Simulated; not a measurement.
# YbTe, a composed functional: a self-consistent calculation at fixed positions

Program: an electronic-structure code (development build), plane waves with its own PAW datasets. The cell matches entry 1527816 of the Crystallography Open Database, at 1.014 times its volume per atom.

## Input

Lengths are in Å, energies in eV and positions fractional. Keys for the starting density, mixing and convergence are left out.

```yaml
crystal:
  lattice:
    - [0.0, 3.2002703, 3.2002703]
    - [3.2002703, 0.0, 3.2002703]
    - [3.2002703, 3.2002703, 0.0]
  atoms:
    - { symbol: Yb, position: [0.0, 0.0, 0.0] }
    - { symbol: Te, position: [0.5, 0.5, 0.5] }
kpoints:
  mp_grid: { grid: [5, 5, 5], shift: [0.0, 0.0, 0.0] }
magnetization:
  spin_polarized: false
scf:
  occupations: { method: fermi_dirac }
  lower_state_search: "off"
hamiltonian:
  pseudopotentials: { kind: paw }
  xc: { exchange: { b88: 0.45, rpbe: 0.55 }, correlation: lyp }
basis:
  ecutwfc: 420
```

## Result

- Free energy: -20799.8339 eV per cell, -10399.9170 eV per atom (its zero depends on the PAW datasets)
- Energy extrapolated to zero smearing: -20799.8088 eV per cell
- Valence electrons: 40
- k-points at the start of the run: 10
- Spin: not polarised

Electrons near each atom are the smooth valence density's integral over a sphere (radii in Å: Yb 1.40, Te 1.40). The spheres may overlap, only waves up to 11 Å⁻¹ are summed, and the values aren't ionic charges.

| Atom | Electrons |
|---|---|
| Yb 1 | 22.01 |
| Te 2 | 14.29 |

Long-wave Fourier components of the smooth valence density, as its integral over the cell times exp(-iG·r), in electrons:

| h k l | d, Å | Re | Im |
|---|---|---|---|
| 0 1 0 | 3.695 | 7.18 | 0.00 |
| 1 0 0 | 3.695 | 7.18 | 0.00 |
| 0 0 1 | 3.695 | 7.18 | 0.00 |
| 1 1 1 | 3.695 | 7.18 | 0.00 |
| 0 1 1 | 3.200 | 27.1 | 0.00 |
| 1 0 1 | 3.200 | 27.1 | 0.00 |
| 1 1 0 | 3.200 | 27.1 | 0.00 |
| 1 1 2 | 2.263 | 20.5 | 0.00 |
| 1 2 1 | 2.263 | 20.5 | 0.00 |
| 1 -1 0 | 2.263 | 20.5 | 0.00 |
| 2 1 1 | 2.263 | 20.5 | 0.00 |
| 0 1 -1 | 2.263 | 20.5 | 0.00 |
| 1 0 -1 | 2.263 | 20.5 | 0.00 |
| 2 2 1 | 1.930 | 5.92 | 0.00 |

This state isn't known to be the ground state.
